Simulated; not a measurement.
# Cr10B6, PBE: a self-consistent calculation at fixed positions

Program: an electronic-structure code (development build), plane waves with its own PAW datasets. The cell matches entry 1009035 of the Crystallography Open Database, at 1.012 times its volume per atom.

## Input

Lengths are in Å, energies in eV and positions fractional. Keys for the starting density, mixing and convergence are left out.

```yaml
crystal:
  lattice:
    - [-2.74060946, 2.74060946, 5.34067484]
    - [2.74060946, -2.74060946, 5.34067484]
    - [2.74060946, 2.74060946, -5.34067484]
  atoms:
    - { symbol: Cr, position: [0.816, 0.316, 0.832] }
    - { symbol: Cr, position: [0.316, 0.484, 0.5] }
    - { symbol: Cr, position: [0.484, 0.984, 0.168] }
    - { symbol: Cr, position: [0.984, 0.816, 0.5] }
    - { symbol: Cr, position: [0.684, 0.516, 0.5] }
    - { symbol: Cr, position: [0.184, 0.684, 0.168] }
    - { symbol: Cr, position: [0.016, 0.184, 0.5] }
    - { symbol: Cr, position: [0.516, 0.016, 0.832] }
    - { symbol: Cr, position: [0.0, 0.0, 0.0] }
    - { symbol: Cr, position: [0.5, 0.5, 0.0] }
    - { symbol: B, position: [0.25, 0.25, 0.0] }
    - { symbol: B, position: [0.75, 0.75, 0.0] }
    - { symbol: B, position: [0.125, 0.625, 0.75] }
    - { symbol: B, position: [0.625, 0.875, 0.5] }
    - { symbol: B, position: [0.875, 0.375, 0.25] }
    - { symbol: B, position: [0.375, 0.125, 0.5] }
kpoints:
  mp_grid: { grid: [4, 4, 5], shift: [0.0, 0.0, 0.0] }
magnetization:
  spin_polarized: false
scf:
  occupations: { method: fermi_dirac }
hamiltonian:
  pseudopotentials: { kind: paw }
  xc: pbe
basis:
  ecutwfc: 420
```

## Result

- Free energy: -34718.4342 eV per cell, -2169.9021 eV per atom (its zero depends on the PAW datasets)
- Energy extrapolated to zero smearing: -34718.1757 eV per cell
- Valence electrons: 158
- k-points at the start of the run: 27
- Spin: not polarised

Electrons near each atom are the smooth valence density's integral over a sphere (radii in Å: Cr 1.40, B 1.15). The spheres may overlap, only waves up to 11 Å⁻¹ are summed, and the values aren't ionic charges.

| Atom | Electrons |
|---|---|
| Cr 1 | 13.82 |
| Cr 2 | 13.82 |
| Cr 3 | 13.82 |
| Cr 4 | 13.82 |
| Cr 5 | 13.82 |
| Cr 6 | 13.82 |
| Cr 7 | 13.82 |
| Cr 8 | 13.82 |
| Cr 9 | 14.12 |
| Cr 10 | 14.12 |
| B 11 | 2.89 |
| B 12 | 2.89 |
| B 13 | 3.15 |
| B 14 | 3.15 |
| B 15 | 3.15 |
| B 16 | 3.15 |

Long-wave Fourier components of the smooth valence density, as its integral over the cell times exp(-iG·r), in electrons:

| h k l | d, Å | Re | Im |
|---|---|---|---|
| 1 1 -1 | 5.341 | -1.04 | 0.00 |
| 0 0 1 | 3.876 | -0.33 | 0.00 |
| 1 -1 0 | 3.876 | -0.33 | 0.00 |
| 2 0 -1 | 3.137 | 19.6 | 0.00 |
| 0 2 -1 | 3.137 | 19.6 | 0.00 |
| 1 1 0 | 3.137 | 19.6 | 0.00 |
| 1 1 -2 | 3.137 | 19.6 | 0.00 |
| 1 -1 1 | 2.741 | -14.7 | 0.00 |
| 1 -1 -1 | 2.741 | -14.7 | 0.00 |
| 2 2 -2 | 2.670 | -31.5 | 0.00 |
| 0 2 0 | 2.438 | 23.8 | 0.00 |
| 0 2 -2 | 2.438 | 23.8 | 0.00 |
| 2 0 0 | 2.438 | 23.8 | 0.00 |
| 2 0 -2 | 2.438 | 23.8 | 0.00 |

This state isn't known to be the ground state.
